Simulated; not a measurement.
# Ca2, HSE06: a self-consistent calculation at fixed positions

Program: an electronic-structure code (development build), plane waves with its own PAW datasets. The cell is a known structure type with other elements put in, then strained and with its atoms displaced. It was generated, and needn't be a real material.

## Input

Lengths are in Å, energies in eV and positions fractional. Keys for the starting density, mixing and convergence are left out.

```yaml
crystal:
  lattice:
    - [1.698023, 2.975766, 0.014696]
    - [-1.773723, 3.019472, -0.015624]
    - [0.047458, -0.000838, 5.388644]
  atoms:
    - { symbol: Ca, position: [0.401793, 0.375864, 0.219358] }
    - { symbol: Ca, position: [0.654316, 0.727733, 0.728113] }
kpoints:
  mp_grid: { grid: [4, 4, 2], shift: [0, 0, 0] }
magnetization:
  spin_polarized: false
scf:
  occupations: { method: fermi_dirac, width: 0.0138 }
hamiltonian:
  pseudopotentials: { kind: paw }
  xc: hse06
basis:
  ecutwfc: 420
```

## Result

The hybrid ran on the mesh above. Its free energy and density were then corrected to a 6×6×4 mesh, by adding the change that a PBE run showed between the two meshes.

- Free energy: -3633.9891 eV per cell, -1816.9946 eV per atom (its zero depends on the PAW datasets)
- Valence electrons: 20
- k-points at the start of the run: 20
- Spin: not polarised

Electrons near each atom are the smooth valence density's integral over a sphere (radii in Å: Ca 1.40). The spheres may overlap, only waves up to 11 Å⁻¹ are summed, and the values aren't ionic charges.

| Atom | Electrons |
|---|---|
| Ca 1 | 8.54 |
| Ca 2 | 8.54 |

Long-wave Fourier components of the smooth valence density, as its integral over the cell times exp(-iG·r), in electrons:

| h k l | d, Å | Re | Im |
|---|---|---|---|
| 0 0 1 | 5.388 | 0.44 | 0.07 |
| 0 1 0 | 3.037 | -4.63 | 1.56 |
| 1 1 0 | 2.997 | -3.04 | 1.67 |
| 1 0 0 | 2.971 | -7.45 | 1.33 |
| 0 0 2 | 2.694 | -9.50 | -3.26 |
| 0 1 -1 | 2.663 | 7.82 | -4.18 |
| 0 1 1 | 2.628 | -8.87 | 1.44 |
| 1 1 1 | 2.619 | 8.79 | -3.08 |
| 1 1 -1 | 2.619 | -7.42 | 5.84 |
| 1 0 1 | 2.618 | -7.24 | 0.08 |
| 1 0 -1 | 2.585 | 6.43 | -2.28 |
| 0 1 -2 | 2.031 | 2.94 | -2.26 |
| 1 0 2 | 2.011 | 4.82 | 0.75 |
| 1 1 2 | 2.003 | 2.67 | -0.46 |

This state isn't known to be the ground state.
